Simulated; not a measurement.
# Na5SCoO2, PBE: a self-consistent calculation at fixed positions

Program: an electronic-structure code (development build), plane waves with its own PAW datasets. The cell is strained, with displaced atoms. It was generated, and needn't be a real material.

## Input

Lengths are in Å, energies in eV and positions fractional. Keys for the starting density, mixing and convergence are left out.

```yaml
crystal:
  lattice:
    - [4.487232, 0.000284, 0.000614]
    - [0.000284, 4.489993, 0.001614]
    - [0.001075, 0.002827, 7.861846]
  atoms:
    - { symbol: Na, position: [0.042158, 0.964597, 0.486476] }
    - { symbol: S, position: [0.483946, 0.525665, 0.486105] }
    - { symbol: Na, position: [0.026194, 0.484138, 0.263396] }
    - { symbol: Na, position: [0.487712, 0.000554, 0.263572] }
    - { symbol: Na, position: [0.989924, 0.488133, 0.723861] }
    - { symbol: Na, position: [0.479502, 0.013365, 0.76135] }
    - { symbol: Co, position: [0.041884, 0.042717, 0.006062] }
    - { symbol: O, position: [0.016388, 0.99894, 0.222497] }
    - { symbol: O, position: [0.99961, 0.981666, 0.776682] }
kpoints:
  mp_grid: { grid: [4, 4, 3], shift: [0.5, 0.5, 0.0] }
magnetization:
  spin_polarized: false
scf:
  occupations: { method: fermi_dirac }
  lower_state_search: "off"
hamiltonian:
  pseudopotentials: { kind: paw }
  xc: pbe
basis:
  ecutwfc: 420
```

## Result

- Free energy: -14598.4065 eV per cell, -1622.0452 eV per atom (its zero depends on the PAW datasets)
- Energy extrapolated to zero smearing: -14598.2439 eV per cell
- Valence electrons: 80
- k-points at the start of the run: 24
- Spin: not polarised

Electrons near each atom are the smooth valence density's integral over a sphere (radii in Å: Na 1.40, S 1.32, Co 1.39, O 0.95). The spheres may overlap, only waves up to 11 Å⁻¹ are summed, and the values aren't ionic charges.

| Atom | Electrons |
|---|---|
| Na 1 | 8.55 |
| S 2 | 5.32 |
| Na 3 | 8.48 |
| Na 4 | 8.49 |
| Na 5 | 8.41 |
| Na 6 | 8.45 |
| Co 7 | 17.33 |
| O 8 | 5.75 |
| O 9 | 5.66 |

Long-wave Fourier components of the smooth valence density, as its integral over the cell times exp(-iG·r), in electrons:

| h k l | d, Å | Re | Im |
|---|---|---|---|
| 0 0 1 | 7.862 | 2.10 | -1.87 |
| 0 1 0 | 4.490 | 28.1 | -2.85 |
| 1 0 0 | 4.487 | 27.9 | -9.18 |
| 0 0 2 | 3.931 | -13.3 | 1.94 |
| 0 1 1 | 3.900 | 13.6 | -6.54 |
| 0 1 -1 | 3.898 | 13.8 | -5.05 |
| 1 0 1 | 3.898 | 8.27 | -2.12 |
| 1 0 -1 | 3.897 | 12.6 | -0.78 |
| 1 1 0 | 3.174 | 3.01 | -8.18 |
| 1 -1 0 | 3.174 | 4.19 | -3.52 |
| 0 1 2 | 2.959 | 6.25 | 2.45 |
| 1 0 2 | 2.957 | 7.98 | -6.22 |
| 0 1 -2 | 2.957 | 7.67 | -3.07 |
| 1 0 -2 | 2.956 | 7.04 | 0.62 |

This state isn't known to be the ground state.
